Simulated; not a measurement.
# MgB2, PBEsol: a self-consistent calculation at fixed positions

Program: an electronic-structure code (development build), plane waves with its own PAW datasets. The cell is strained, with displaced atoms. It was generated, and needn't be a real material.

## Input

Lengths are in Å, energies in eV and positions fractional. Keys for the starting density, mixing and convergence are left out.

```yaml
crystal:
  lattice:
    - [3.165306, -0.087829, 0.001231]
    - [-1.658715, 2.811782, 0.036692]
    - [0.001406, 0.049195, 3.490406]
  atoms:
    - { symbol: Mg, position: [0.972739, 0.013536, 0.992277] }
    - { symbol: B, position: [0.334581, 0.665362, 0.4937] }
    - { symbol: B, position: [0.664834, 0.34545, 0.500526] }
kpoints:
  mp_grid: { grid: [7, 6, 5], shift: [0.0, 0.0, 0.0] }
magnetization:
  spin_polarized: false
scf:
  occupations: { method: fermi_dirac }
  lower_state_search: "off"
hamiltonian:
  pseudopotentials: { kind: paw }
  xc: pbesol
basis:
  ecutwfc: 420
```

## Result

- Free energy: -2217.6112 eV per cell, -739.2037 eV per atom (its zero depends on the PAW datasets)
- Energy extrapolated to zero smearing: -2217.5985 eV per cell
- Valence electrons: 16
- k-points at the start of the run: 106
- Spin: not polarised

Electrons near each atom are the smooth valence density's integral over a sphere (radii in Å: Mg 1.40, B 1.15). The spheres may overlap, only waves up to 11 Å⁻¹ are summed, and the values aren't ionic charges.

| Atom | Electrons |
|---|---|
| Mg 1 | 9.26 |
| B 2 | 3.03 |
| B 3 | 3.02 |

Long-wave Fourier components of the smooth valence density, as its integral over the cell times exp(-iG·r), in electrons:

| h k l | d, Å | Re | Im |
|---|---|---|---|
| 0 0 1 | 3.489 | 4.07 | 0.31 |
| 1 -1 0 | 2.812 | 5.52 | 1.72 |
| 0 1 0 | 2.764 | 5.49 | -0.54 |
| 1 0 0 | 2.681 | 5.48 | 1.15 |
| 1 -1 -1 | 2.203 | 6.56 | 1.26 |
| 0 1 1 | 2.196 | 6.85 | -0.24 |
| 1 -1 1 | 2.176 | 6.39 | 1.84 |
| 1 0 1 | 2.142 | 6.45 | 1.32 |
| 0 1 -1 | 2.138 | 6.58 | -0.83 |
| 1 0 -1 | 2.111 | 6.50 | 0.72 |
| 0 0 2 | 1.745 | 5.76 | 0.52 |
| 1 -2 0 | 1.632 | 4.81 | 1.67 |
| 2 -1 0 | 1.581 | 4.42 | 2.00 |
| 1 1 0 | 1.555 | 4.77 | 0.41 |

This state isn't known to be the ground state.
